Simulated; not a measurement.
# Fe2O6Ba2, PBE +U: a self-consistent calculation at fixed positions

Program: an electronic-structure code (development build), plane waves with its own PAW datasets. The cell is a known structure type with other elements put in, at an estimated volume. It was generated, and needn't be a real material.

## Input

Lengths are in Å, energies in eV and positions fractional. Keys for the starting density, mixing and convergence are left out.

```yaml
crystal:
  lattice:
    - [3.90024829, 0.0, 0.0]
    - [0.0, 3.90024829, 0.0]
    - [0.0, 0.0, 7.80049659]
  atoms:
    - { symbol: Fe, position: [0.0, 0.0, 0.0], spin: 4.0 }
    - { symbol: Fe, position: [0.0, 0.0, 0.5], spin: 4.0 }
    - { symbol: O, position: [0.5, 0.0, 0.0] }
    - { symbol: O, position: [0.5, 0.0, 0.5] }
    - { symbol: O, position: [0.0, 0.5, 0.0] }
    - { symbol: O, position: [0.0, 0.5, 0.5] }
    - { symbol: O, position: [0.0, 0.0, 0.25] }
    - { symbol: O, position: [0.0, 0.0, 0.75] }
    - { symbol: Ba, position: [0.5, 0.5, 0.25] }
    - { symbol: Ba, position: [0.5, 0.5, 0.75] }
kpoints:
  mp_grid: { grid: [5, 5, 3], shift: [0.5, 0.5, 0.5] }
magnetization:
  spin_polarized: true
scf:
  occupations: { method: fermi_dirac, width: 0.0292 }
hamiltonian:
  pseudopotentials: { kind: paw }
  xc: pbe
  hubbard:
    projectors: all-electron-ortho-atomic
    sites: [{ species: Fe, l: d, u_eff: 6.77 }]
basis:
  ecutwfc: 420
```

## Result

- Free energy: -24261.1251 eV per cell, -2426.1125 eV per atom (its zero depends on the PAW datasets)
- Energy extrapolated to zero smearing: -24261.1205 eV per cell
- Valence electrons: 88
- k-points at the start of the run: 12
- Spin: collinear
- Total spin moment of the cell: about 8.3 μB

Electrons near each atom are the smooth valence density's integral over a sphere (radii in Å: Fe 1.40, O 0.95, Ba 1.40). The spheres may overlap, only waves up to 11 Å⁻¹ are summed, and the values aren't ionic charges. The spin moments are the program's own, from other spheres that don't overlap.

| Atom | Electrons | Spin moment, μB |
|---|---|---|
| Fe 1 | 16.26 | 3.70 |
| Fe 2 | 16.26 | 3.70 |
| O 3 | 5.69 | 0.02 |
| O 4 | 5.69 | 0.02 |
| O 5 | 5.69 | 0.02 |
| O 6 | 5.69 | 0.02 |
| O 7 | 5.69 | 0.00 |
| O 8 | 5.69 | 0.00 |
| Ba 9 | 7.51 | 0.01 |
| Ba 10 | 7.51 | 0.01 |

Long-wave Fourier components of the smooth valence density, as its integral over the cell times exp(-iG·r), in electrons:

| h k l | d, Å | Re | Im |
|---|---|---|---|
| 0 0 2 | 3.900 | 24.9 | 0.00 |
| 0 1 0 | 3.900 | 24.9 | 0.00 |
| 1 0 0 | 3.900 | 24.9 | 0.00 |
| 0 1 2 | 2.758 | 18.4 | 0.00 |
| 0 1 -2 | 2.758 | 18.4 | 0.00 |
| 1 0 2 | 2.758 | 18.4 | 0.00 |
| 1 0 -2 | 2.758 | 18.4 | 0.00 |
| 1 1 0 | 2.758 | 18.4 | 0.00 |
| 1 -1 0 | 2.758 | 18.4 | 0.00 |
| 1 1 2 | 2.252 | -6.00 | 0.00 |
| 1 1 -2 | 2.252 | -6.00 | 0.00 |
| 1 -1 2 | 2.252 | -6.00 | 0.00 |
| 1 -1 -2 | 2.252 | -6.00 | 0.00 |
| 0 0 4 | 1.950 | 35.3 | 0.00 |

This state isn't known to be the ground state.
